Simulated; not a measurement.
# Ce2Os4, PBE: a self-consistent calculation at fixed positions

Program: an electronic-structure code (development build), plane waves with its own PAW datasets. The cell is strained, with displaced atoms. It was generated, and needn't be a real material.

## Input

Lengths are in Å, energies in eV and positions fractional. Keys for the starting density, mixing and convergence are left out.

```yaml
crystal:
  lattice:
    - [0.070413, 3.805004, 3.713699]
    - [3.84614, 0.018287, 3.765824]
    - [3.871979, 3.882969, -0.007552]
  atoms:
    - { symbol: Ce, position: [0.018367, 0.970542, 0.997244] }
    - { symbol: Ce, position: [0.26839, 0.249613, 0.242604] }
    - { symbol: Os, position: [0.611399, 0.652334, 0.6322] }
    - { symbol: Os, position: [0.108719, 0.595149, 0.630588] }
    - { symbol: Os, position: [0.582946, 0.610441, 0.184739] }
    - { symbol: Os, position: [0.6044, 0.182353, 0.595234] }
kpoints:
  mp_grid: { grid: [4, 4, 4], shift: [0.5, 0.0, 0.0] }
magnetization:
  spin_polarized: true
scf:
  occupations: { method: fermi_dirac }
hamiltonian:
  pseudopotentials: { kind: paw }
  xc: pbe
basis:
  ecutwfc: 420
```

## Result

- Free energy: -58689.3237 eV per cell, -9781.5540 eV per atom (its zero depends on the PAW datasets)
- Energy extrapolated to zero smearing: -58689.1937 eV per cell
- Valence electrons: 88
- k-points at the start of the run: 32
- Spin: collinear, with every site's spin moment under 0.01 μB

Electrons near each atom are the smooth valence density's integral over a sphere (radii in Å: Ce 1.40, Os 1.40). The spheres may overlap, only waves up to 11 Å⁻¹ are summed, and the values aren't ionic charges.

| Atom | Electrons |
|---|---|
| Ce 1 | 9.54 |
| Ce 2 | 9.56 |
| Os 3 | 15.06 |
| Os 4 | 15.18 |
| Os 5 | 15.30 |
| Os 6 | 15.28 |

Long-wave Fourier components of the smooth valence density, as the integral over the cell of the density times exp(-iG·r), in electrons:

| h k l | d, Å | Re | Im |
|---|---|---|---|
| 0 0 1 | 4.429 | -13.9 | 6.23 |
| 1 1 1 | 4.418 | -6.25 | -11.6 |
| 0 1 0 | 4.392 | -14.0 | 7.39 |
| 1 0 0 | 4.311 | -13.4 | 5.27 |
| 1 0 1 | 3.834 | 4.42 | 0.26 |
| 0 1 1 | 3.823 | 4.24 | 0.75 |
| 1 1 0 | 3.743 | 2.28 | 1.12 |
| 1 1 2 | 2.742 | 8.02 | 8.00 |
| 0 1 -1 | 2.700 | 9.03 | 1.78 |
| 1 2 1 | 2.691 | 7.36 | 10.5 |
| 1 -1 0 | 2.673 | 7.55 | -1.27 |
| 1 0 -1 | 2.658 | 8.57 | -6.38 |
| 2 1 1 | 2.657 | 7.19 | -0.56 |
| 1 0 2 | 2.330 | 11.0 | 10.4 |

This state isn't known to be the ground state. An open f shell has many self-consistent states, and a run often ends in a higher one.
